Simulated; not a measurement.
# OH2, a composed functional: a self-consistent calculation at fixed positions

Program: an electronic-structure code (development build), plane waves with its own PAW datasets. The system is an isolated atom, molecule or cluster in a periodic box.

## Input

Lengths are in Å, energies in eV and positions fractional. Keys for the starting density, mixing and convergence are left out.

```yaml
crystal:
  lattice:
    - [9.829185, 0.0, 0.0]
    - [0.0, 10.741146, 0.0]
    - [0.0, 0.0, 10.240607]
  atoms:
    - { symbol: O, position: [0.519996452, 0.539071398, 0.539280845] }
    - { symbol: H, position: [0.480003548, 0.560750425, 0.460719155] }
    - { symbol: H, position: [0.500431654, 0.439249575, 0.524212569] }
kpoints:
  mp_grid: { grid: [1, 1, 1], shift: [0.0, 0.0, 0.0] }
magnetization:
  spin_polarized: false
scf:
  occupations: { method: fermi_dirac }
  lower_state_search: "off"
hamiltonian:
  pseudopotentials: { kind: paw }
  xc: { exchange: r2scan, correlation: pbe }
basis:
  ecutwfc: 500
```

## Result

- Free energy: -600.0777 eV per cell, -200.0259 eV per atom (its zero depends on the PAW datasets)
- Energy extrapolated to zero smearing: -600.0777 eV per cell
- Valence electrons: 8
- k-points at the start of the run: 1
- Spin: not polarised

Electrons near each atom are the smooth valence density's integral over a sphere (radii in Å: O 0.95, H 0.66). The spheres may overlap, only waves up to 11 Å⁻¹ are summed, and the values aren't ionic charges.

| Atom | Electrons |
|---|---|
| O 1 | 5.91 |
| H 2 | 1.19 |
| H 3 | 0.78 |

Long-wave Fourier components of the smooth valence density, as its integral over the cell times exp(-iG·r), in electrons:

| h k l | d, Å | Re | Im |
|---|---|---|---|
| 0 1 0 | 10.741 | -7.49 | 1.55 |
| 0 0 1 | 10.241 | -7.52 | 1.50 |
| 1 0 0 | 9.829 | -7.64 | 0.72 |
| 0 1 1 | 7.412 | 6.75 | -2.86 |
| 0 1 -1 | 7.412 | 7.32 | -0.03 |
| 1 1 0 | 7.251 | 7.00 | -2.15 |
| 1 -1 0 | 7.251 | 7.31 | 0.80 |
| 1 0 1 | 7.091 | 6.99 | -2.11 |
| 1 0 -1 | 7.091 | 7.36 | 0.76 |
| 1 1 1 | 5.918 | -6.14 | 3.33 |
| 1 1 -1 | 5.918 | -7.03 | 0.71 |
| 1 -1 1 | 5.918 | -6.97 | 0.66 |
| 1 -1 -1 | 5.918 | -6.77 | -2.14 |
| 0 2 0 | 5.371 | 6.12 | -2.75 |

This state isn't known to be the ground state.
